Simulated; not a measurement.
# Li4H4Rh, PBEsol: a self-consistent calculation at fixed positions

Program: an electronic-structure code (development build), plane waves with its own PAW datasets. The cell is strained, with displaced atoms. It was generated, and needn't be a real material.

## Input

Lengths are in Å, energies in eV and positions fractional. Keys for the starting density, mixing and convergence are left out.

```yaml
crystal:
  lattice:
    - [0.091012, -0.018099, 4.294708]
    - [3.199818, -3.107903, 2.231422]
    - [2.957374, 2.956472, -2.091175]
  atoms:
    - { symbol: Li, position: [0.175954, 0.189816, 0.607461] }
    - { symbol: Li, position: [0.39835, 0.413864, 0.187424] }
    - { symbol: Li, position: [0.74932, 0.80028, 0.404406] }
    - { symbol: Li, position: [0.606716, 0.595579, 0.796301] }
    - { symbol: H, position: [0.306364, 0.799545, 0.376183] }
    - { symbol: H, position: [0.041352, 0.662117, 0.760093] }
    - { symbol: H, position: [0.725577, 0.229339, 0.646047] }
    - { symbol: H, position: [0.963101, 0.355289, 0.262385] }
    - { symbol: Rh, position: [0.023588, 0.00539, 0.002931] }
kpoints:
  mp_grid: { grid: [5, 4, 4], shift: [0.5, 0.5, 0.0] }
magnetization:
  spin_polarized: false
scf:
  occupations: { method: fermi_dirac }
hamiltonian:
  pseudopotentials: { kind: paw }
  xc: pbesol
basis:
  ecutwfc: 420
```

## Result

- Free energy: -7216.3803 eV per cell, -801.8200 eV per atom (its zero depends on the PAW datasets)
- Energy extrapolated to zero smearing: -7216.3545 eV per cell
- Valence electrons: 33
- k-points at the start of the run: 40
- Spin: not polarised

Electrons near each atom are the smooth valence density's integral over a sphere (radii in Å: Li 1.40, H 0.66, Rh 1.40). The spheres may overlap, only waves up to 11 Å⁻¹ are summed, and the values aren't ionic charges.

| Atom | Electrons |
|---|---|
| Li 1 | 3.09 |
| Li 2 | 2.86 |
| Li 3 | 3.08 |
| Li 4 | 2.94 |
| H 5 | 0.67 |
| H 6 | 0.65 |
| H 7 | 0.67 |
| H 8 | 0.64 |
| Rh 9 | 16.33 |

Long-wave Fourier components of the smooth valence density, as its integral over the cell times exp(-iG·r), in electrons:

| h k l | d, Å | Re | Im |
|---|---|---|---|
| 0 1 0 | 4.419 | 10.9 | -0.28 |
| 0 0 1 | 4.206 | 10.2 | 0.05 |
| 1 1 0 | 3.593 | 10.8 | -3.45 |
| 1 1 -1 | 3.510 | 11.1 | -1.19 |
| 1 0 0 | 3.487 | 10.6 | -1.49 |
| 1 0 -1 | 3.449 | 11.0 | -2.54 |
| 0 1 1 | 3.074 | 8.72 | -0.63 |
| 0 1 -1 | 3.020 | 8.45 | -0.40 |
| 1 2 0 | 2.390 | 6.47 | -2.77 |
| 1 2 -1 | 2.353 | 12.4 | -0.66 |
| 1 1 1 | 2.314 | 12.4 | -0.45 |
| 1 -1 -1 | 2.298 | 6.02 | -1.52 |
| 1 -1 0 | 2.297 | 12.4 | -0.23 |
| 1 0 1 | 2.273 | 5.98 | -1.06 |

This state isn't known to be the ground state.
